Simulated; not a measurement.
# Zr2S2, PBE: a self-consistent calculation at fixed positions

Program: an electronic-structure code (development build), plane waves with its own PAW datasets. The cell is strained, with displaced atoms. It was generated, and needn't be a real material.

## Input

Lengths are in Å, energies in eV and positions fractional. Keys for the starting density, mixing and convergence are left out.

```yaml
crystal:
  lattice:
    - [-2.53039, -0.039912, 2.51298]
    - [2.653989, 0.085419, 2.636579]
    - [0.125331, 5.250105, 0.045506]
  atoms:
    - { symbol: Zr, position: [0.011486, 0.007085, 0.030037] }
    - { symbol: Zr, position: [0.516301, 0.470947, 0.473515] }
    - { symbol: S, position: [0.097481, 0.032403, 0.474981] }
    - { symbol: S, position: [0.51713, 0.55655, 0.013052] }
kpoints:
  mp_grid: { grid: [5, 5, 4], shift: [0.5, 0.0, 0.5] }
magnetization:
  spin_polarized: false
scf:
  occupations: { method: fermi_dirac, width: 0.0113 }
  lower_state_search: "off"
hamiltonian:
  pseudopotentials: { kind: paw }
  xc: pbe
basis:
  ecutwfc: 420
```

## Result

- Free energy: -10176.1581 eV per cell, -2544.0395 eV per atom (its zero depends on the PAW datasets)
- Energy extrapolated to zero smearing: -10176.1576 eV per cell
- Valence electrons: 36
- k-points at the start of the run: 50
- Spin: not polarised

Electrons near each atom are the smooth valence density's integral over a sphere (radii in Å: Zr 1.40, S 1.32). The spheres may overlap, only waves up to 11 Å⁻¹ are summed, and the values aren't ionic charges.

| Atom | Electrons |
|---|---|
| Zr 1 | 10.32 |
| Zr 2 | 10.43 |
| S 3 | 5.88 |
| S 4 | 5.74 |

Long-wave Fourier components of the smooth valence density, as its integral over the cell times exp(-iG·r), in electrons:

| h k l | d, Å | Re | Im |
|---|---|---|---|
| 0 0 1 | 5.245 | -0.02 | -4.42 |
| 0 1 0 | 3.738 | 0.28 | -1.17 |
| 1 0 0 | 3.566 | -0.59 | -1.40 |
| 0 1 1 | 3.112 | 6.51 | 2.10 |
| 0 1 -1 | 2.980 | 6.77 | 2.69 |
| 1 0 -1 | 2.979 | 7.07 | 1.08 |
| 1 0 1 | 2.919 | 6.55 | 0.54 |
| 0 0 2 | 2.623 | 13.2 | 0.11 |
| 1 -1 0 | 2.588 | 13.3 | -1.83 |
| 1 1 0 | 2.572 | 12.6 | -2.41 |
| 1 -1 -1 | 2.366 | 0.51 | 4.01 |
| 1 1 1 | 2.324 | 0.04 | -2.21 |
| 1 1 -1 | 2.295 | 0.58 | 1.37 |
| 1 -1 1 | 2.278 | -0.09 | 0.09 |

This state isn't known to be the ground state.
